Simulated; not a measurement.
# O4Co4, BLYP +U: a self-consistent calculation at fixed positions

Program: an electronic-structure code (development build), plane waves with its own PAW datasets. The cell is a known structure type with other elements put in, at an estimated volume. It was generated, and needn't be a real material.

## Input

Lengths are in Å, energies in eV and positions fractional. Keys for the starting density, mixing and convergence are left out.

```yaml
crystal:
  lattice:
    - [2.875157, 0.0, 5.055326]
    - [0.0, 2.875157, 0.0]
    - [2.875157, 0.0, -5.055326]
  atoms:
    - { symbol: O, position: [0.125, 0.0, 0.875] }
    - { symbol: O, position: [0.625, 0.0, 0.375] }
    - { symbol: O, position: [0.375, 0.0, 0.625] }
    - { symbol: O, position: [0.875, 0.0, 0.125] }
    - { symbol: Co, position: [0.25, 0.0, 0.25], spin: 3, spin_axis: [0.49437, 0.0, -0.86925] }
    - { symbol: Co, position: [0.75, 0.0, 0.75], spin: -3, spin_axis: [0.49437, 0.0, -0.86925] }
    - { symbol: Co, position: [0.25, 0.5, 0.75], spin: 3, spin_axis: [0.49437, 0.0, -0.86925] }
    - { symbol: Co, position: [0.75, 0.5, 0.25], spin: -3, spin_axis: [0.49437, 0.0, -0.86925] }
kpoints:
  mp_grid: { grid: [4, 6, 4], shift: [0.0, 0.0, 0.0] }
magnetization:
  noncollinear: true
  spin_orbit: false
scf:
  occupations: { method: cold, width: 0.021 }
hamiltonian:
  pseudopotentials: { kind: paw }
  xc: blyp
  hubbard:
    projectors: all-electron-ortho-atomic
    sites: [{ species: Co, l: d, u_eff: 2.61 }]
basis:
  ecutwfc: 420
```

## Result

- Free energy: -22806.6011 eV per cell, -2850.8251 eV per atom (its zero depends on the PAW datasets)
- Energy extrapolated to zero smearing: -22806.6011 eV per cell
- Valence electrons: 92
- k-points at the start of the run: 40
- Spin: spinor wavefunctions
- Total spin moment of the cell: about (0.0, 0.0, 0.0) μB

Electrons near each atom are the smooth valence density's integral over a sphere (radii in Å: O 0.95, Co 1.39). The spheres may overlap, only waves up to 11 Å⁻¹ are summed, and the values aren't ionic charges. The spin moments are the program's own, under a smooth weight round each atom that overlaps its neighbours', so an atom can show some of a neighbour's spin and they needn't add up to the total.

| Atom | Electrons | Spin moment (x, y, z), μB |
|---|---|---|
| O 1 | 5.77 | 0.01, 0.00, -0.03 |
| O 2 | 5.77 | -0.01, 0.00, 0.03 |
| O 3 | 5.77 | 0.01, 0.00, -0.03 |
| O 4 | 5.77 | -0.01, 0.00, 0.03 |
| Co 5 | 17.31 | 0.47, 0.00, -0.82 |
| Co 6 | 17.31 | -0.47, 0.00, 0.82 |
| Co 7 | 17.31 | 0.41, 0.00, -0.72 |
| Co 8 | 17.31 | -0.41, 0.00, 0.72 |

Eigenvalues of the Hubbard occupation matrices (spin and orbital together):

- Co 5 3d: 0.05 0.28 0.36 0.94 0.98 0.98 0.98 0.99 0.99 0.99
- Co 6 3d: 0.05 0.28 0.36 0.94 0.98 0.98 0.98 0.99 0.99 0.99
- Co 7 3d: 0.09 0.29 0.37 0.89 0.97 0.98 0.99 0.99 0.99 0.99
- Co 8 3d: 0.09 0.29 0.37 0.89 0.97 0.98 0.99 0.99 0.99 0.99

Long-wave Fourier components of the smooth valence density, as its integral over the cell times exp(-iG·r), in electrons:

| h k l | d, Å | Re | Im |
|---|---|---|---|
| 1 0 -1 | 5.055 | -0.04 | 0.00 |
| 1 0 1 | 2.875 | 17.4 | 0.00 |
| 0 1 0 | 2.875 | 17.5 | 0.00 |
| 2 0 -2 | 2.528 | 29.8 | 0.00 |
| 2 0 0 | 2.499 | -45.2 | 0.00 |
| 0 0 2 | 2.499 | -45.4 | 0.00 |
| 1 1 -1 | 2.499 | 45.4 | 0.00 |
| 1 -1 -1 | 2.499 | 45.4 | 0.00 |
| 1 1 1 | 2.033 | -26.8 | 0.00 |
| 1 -1 1 | 2.033 | -26.8 | 0.00 |
| 2 1 -2 | 1.898 | -11.1 | 0.00 |
| 2 -1 -2 | 1.898 | -11.1 | 0.00 |
| 3 0 -1 | 1.898 | -11.3 | 0.00 |
| 1 0 -3 | 1.898 | -11.0 | 0.00 |

This state isn't known to be the ground state.
